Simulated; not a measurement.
# Be6Cr3, PBE: a self-consistent calculation at fixed positions

Program: an electronic-structure code (development build), plane waves with its own PAW datasets. The cell is a known structure type with other elements put in, then strained and with its atoms displaced. It was generated, and needn't be a real material.

## Input

Lengths are in Å, energies in eV and positions fractional. Keys for the starting density, mixing and convergence are left out.

```yaml
crystal:
  lattice:
    - [0.005479, 2.536118, 0.010096]
    - [2.188481, -1.244801, 4.681773]
    - [4.526418, -0.00877, -4.652818]
  atoms:
    - { symbol: Be, position: [0.024032, 0.996584, 0.688653] }
    - { symbol: Be, position: [0.06725, 0.014313, 0.313435] }
    - { symbol: Cr, position: [0.610382, 0.269786, 0.281051] }
    - { symbol: Cr, position: [0.325282, 0.700259, 0.681071] }
    - { symbol: Be, position: [0.311211, 0.604583, 0.369091] }
    - { symbol: Be, position: [0.665651, 0.383307, 0.616687] }
    - { symbol: Cr, position: [0.019792, 0.978057, 0.986333] }
    - { symbol: Be, position: [0.727253, 0.308289, 0.993891] }
    - { symbol: Be, position: [0.392754, 0.72435, 0.990145] }
kpoints:
  mp_grid: { grid: [7, 4, 3], shift: [0.5, 0.0, 0.5] }
magnetization:
  spin_polarized: false
scf:
  occupations: { method: fermi_dirac }
  lower_state_search: "off"
hamiltonian:
  pseudopotentials: { kind: paw }
  xc: pbe
basis:
  ecutwfc: 420
```

## Result

- Free energy: -10676.6092 eV per cell, -1186.2899 eV per atom (its zero depends on the PAW datasets)
- Energy extrapolated to zero smearing: -10676.5195 eV per cell
- Valence electrons: 54
- k-points at the start of the run: 43
- Spin: not polarised

Electrons near each atom are the smooth valence density's integral over a sphere (radii in Å: Be 1.31, Cr 1.40). The spheres may overlap, only waves up to 11 Å⁻¹ are summed, and the values aren't ionic charges.

| Atom | Electrons |
|---|---|
| Be 1 | 3.00 |
| Be 2 | 3.28 |
| Cr 3 | 14.88 |
| Cr 4 | 14.87 |
| Be 5 | 2.79 |
| Be 6 | 2.75 |
| Cr 7 | 15.20 |
| Be 8 | 2.62 |
| Be 9 | 3.60 |

Long-wave Fourier components of the smooth valence density, as its integral over the cell times exp(-iG·r), in electrons:

| h k l | d, Å | Re | Im |
|---|---|---|---|
| 0 0 1 | 6.071 | 4.57 | 0.22 |
| 0 1 0 | 4.839 | 6.64 | 1.07 |
| 0 1 -1 | 4.676 | 34.3 | 0.16 |
| 0 1 1 | 3.263 | -6.73 | -1.22 |
| 0 1 -2 | 3.115 | 1.55 | 0.84 |
| 0 0 2 | 3.035 | -5.24 | -1.87 |
| 0 2 -1 | 2.584 | 5.81 | 1.69 |
| 1 0 0 | 2.458 | -1.88 | -3.20 |
| 1 -1 0 | 2.448 | -2.24 | -3.28 |
| 0 2 0 | 2.419 | -6.36 | -0.45 |
| 1 0 -1 | 2.353 | -0.78 | -2.20 |
| 1 -1 1 | 2.345 | -0.84 | -3.09 |
| 0 2 -2 | 2.338 | 21.3 | 0.26 |
| 0 1 2 | 2.239 | 17.1 | 5.95 |

This state isn't known to be the ground state.
